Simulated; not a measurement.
# Lu2B2Al, HSE06: a self-consistent calculation at fixed positions

Program: an electronic-structure code (development build), plane waves with its own PAW datasets. The cell is a known structure type with other elements put in, at an estimated volume. It was generated, and needn't be a real material.

## Input

Lengths are in Å, energies in eV and positions fractional. Keys for the starting density, mixing and convergence are left out.

```yaml
crystal:
  lattice:
    - [0.0, 0.0, 3.720036]
    - [3.9125, -2.632197, 1.860018]
    - [3.9125, 2.632197, -1.860018]
  atoms:
    - { symbol: Lu, position: [0.5, 0.71113, 0.71113] }
    - { symbol: Lu, position: [0.5, 0.28887, 0.28887] }
    - { symbol: B, position: [0.7893, 0.7107, 0.2893] }
    - { symbol: B, position: [0.2107, 0.2893, 0.7107] }
    - { symbol: Al, position: [0.0, 0.0, 0.0] }
kpoints:
  mp_grid: { grid: [4, 3, 3], shift: [0, 0, 0] }
magnetization:
  spin_polarized: false
scf:
  occupations: { method: methfessel_paxton, width: 0.0259 }
hamiltonian:
  pseudopotentials: { kind: paw }
  xc: hse06
basis:
  ecutwfc: 420
```

## Result

The hybrid ran on the mesh above. Its free energy and density were then corrected to a 6×4×4 mesh, by adding the change that a PBE run showed between the two meshes.

- Free energy: -30315.2853 eV per cell, -6063.0571 eV per atom (its zero depends on the PAW datasets)
- Valence electrons: 59
- k-points at the start of the run: 14
- Spin: not polarised

Electrons near each atom are the smooth valence density's integral over a sphere (radii in Å: Lu 1.40, B 1.15, Al 1.40). The spheres may overlap, only waves up to 11 Å⁻¹ are summed, and the values aren't ionic charges.

| Atom | Electrons |
|---|---|
| Lu 1 | 23.00 |
| Lu 2 | 23.00 |
| B 3 | 2.63 |
| B 4 | 2.63 |
| Al 5 | 2.36 |

Long-wave Fourier components of the smooth valence density, as its integral over the cell times exp(-iG·r), in electrons:

| h k l | d, Å | Re | Im |
|---|---|---|---|
| 0 0 1 | 4.368 | -9.48 | 0.00 |
| 0 1 0 | 4.368 | -9.48 | 0.00 |
| 0 1 1 | 3.913 | -29.7 | 0.00 |
| 1 1 0 | 3.360 | 6.29 | 0.00 |
| 1 0 -1 | 3.360 | 6.29 | 0.00 |
| 1 0 0 | 3.038 | -33.4 | 0.00 |
| 1 1 -1 | 3.038 | -33.4 | 0.00 |
| 0 1 -1 | 2.632 | 29.7 | 0.00 |
| 1 0 -2 | 2.400 | 26.6 | 0.00 |
| 1 1 1 | 2.400 | 26.6 | 0.00 |
| 1 2 0 | 2.400 | 26.6 | 0.00 |
| 1 -1 -1 | 2.400 | 26.6 | 0.00 |
| 0 1 2 | 2.337 | 19.1 | 0.00 |
| 0 2 1 | 2.337 | 19.1 | 0.00 |

This state isn't known to be the ground state.
